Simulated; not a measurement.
# Ag, r2SCAN: a self-consistent calculation at fixed positions

Program: an electronic-structure code (development build), plane waves with its own PAW datasets. The cell is a known structure type with other elements put in, at an estimated volume. It was generated, and needn't be a real material.

## Input

Lengths are in Å, energies in eV and positions fractional. Keys for the starting density, mixing and convergence are left out.

```yaml
crystal:
  lattice:
    - [1.582293, 0.913541, 2.043261]
    - [-1.582293, 0.913541, 2.043261]
    - [0.0, -1.827072, 2.043261]
  atoms:
    - { symbol: Ag, position: [0.0, 0.0, 0.0] }
kpoints:
  mp_grid: { grid: [7, 7, 7], shift: [0.5, 0.5, 0.5] }
magnetization:
  spin_polarized: false
scf:
  occupations: { method: cold, width: 0.2802 }
  lower_state_search: "off"
hamiltonian:
  pseudopotentials: { kind: paw }
  xc: r2scan
basis:
  ecutwfc: 500
```

## Result

- Free energy: -7603.7927 eV per cell, -7603.7927 eV per atom (its zero depends on the PAW datasets)
- Energy extrapolated to zero smearing: -7603.7917 eV per cell
- Valence electrons: 19
- k-points at the start of the run: 44
- Spin: not polarised

Electrons near each atom are the smooth valence density's integral over a sphere (radii in Å: Ag 1.40). The spheres may overlap, only waves up to 11 Å⁻¹ are summed, and the values aren't ionic charges.

| Atom | Electrons |
|---|---|
| Ag 1 | 18.13 |

Long-wave Fourier components of the smooth valence density, as its integral over the cell times exp(-iG·r), in electrons:

| h k l | d, Å | Re | Im |
|---|---|---|---|
| 0 1 0 | 2.502 | 10.8 | 0.00 |
| 1 0 0 | 2.502 | 10.8 | 0.00 |
| 0 0 1 | 2.502 | 10.8 | 0.00 |
| 1 1 1 | 2.043 | 8.63 | 0.00 |
| 0 1 1 | 2.043 | 8.63 | 0.00 |
| 1 0 1 | 2.043 | 8.63 | 0.00 |
| 1 1 0 | 2.043 | 8.63 | 0.00 |
| 0 1 -1 | 1.582 | 5.66 | 0.00 |
| 1 0 -1 | 1.582 | 5.66 | 0.00 |
| 1 -1 0 | 1.582 | 5.66 | 0.00 |
| 1 1 2 | 1.337 | 3.79 | 0.00 |
| 1 2 1 | 1.337 | 3.79 | 0.00 |
| 2 1 1 | 1.337 | 3.79 | 0.00 |
| 1 1 -1 | 1.337 | 3.77 | 0.00 |

This state isn't known to be the ground state.
